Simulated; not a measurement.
# S, HSE06: a self-consistent calculation at fixed positions

Program: an electronic-structure code (development build), plane waves with its own PAW datasets. The system is an isolated atom, molecule or cluster in a periodic box.

## Input

Lengths are in Å, energies in eV and positions fractional. Keys for the starting density, mixing and convergence are left out.

```yaml
crystal:
  lattice:
    - [9.482029, 0.0, 0.0]
    - [0.0, 9.482029, 0.0]
    - [0.0, 0.0, 9.482029]
  atoms:
    - { symbol: S, position: [0.5, 0.5, 0.5], spin: 1.0 }
kpoints:
  mp_grid: { grid: [1, 1, 1], shift: [0, 0, 0] }
magnetization:
  spin_polarized: true
scf:
  occupations: { method: fermi_dirac, width: 0.0814 }
hamiltonian:
  pseudopotentials: { kind: paw }
  xc: hse06
basis:
  ecutwfc: 420
total_charge: -1
```

## Result

- Free energy: -903.4414 eV per cell, -903.4414 eV per atom (its zero depends on the PAW datasets)
- Energy extrapolated to zero smearing: -903.4414 eV per cell
- Valence electrons: 7
- k-points at the start of the run: 1
- Spin: collinear
- Total spin moment of the cell: about 1.0 μB

Electrons near each atom are the smooth valence density's integral over a sphere (radii in Å: S 1.32). The spheres may overlap, only waves up to 11 Å⁻¹ are summed, and the values aren't ionic charges. The spin moments are the program's own, from other spheres that don't overlap.

| Atom | Electrons | Spin moment, μB |
|---|---|---|
| S 1 | 4.98 | 1.00 |

Long-wave Fourier components of the smooth valence density, as its integral over the cell times exp(-iG·r), in electrons:

| h k l | d, Å | Re | Im |
|---|---|---|---|
| 0 0 1 | 9.482 | -6.25 | 0.00 |
| 0 1 0 | 9.482 | -6.21 | 0.00 |
| 1 0 0 | 9.482 | -6.23 | 0.00 |
| 0 1 1 | 6.705 | 5.49 | 0.00 |
| 0 1 -1 | 6.705 | 5.65 | 0.00 |
| 1 0 1 | 6.705 | 5.49 | 0.00 |
| 1 0 -1 | 6.705 | 5.69 | 0.00 |
| 1 1 0 | 6.705 | 5.62 | 0.00 |
| 1 -1 0 | 6.705 | 5.49 | 0.00 |
| 1 1 1 | 5.474 | -4.91 | 0.00 |
| 1 1 -1 | 5.474 | -5.22 | 0.00 |
| 1 -1 1 | 5.474 | -4.93 | 0.00 |
| 1 -1 -1 | 5.474 | -4.97 | 0.00 |
| 0 0 2 | 4.741 | 4.55 | 0.00 |

This state isn't known to be the ground state.
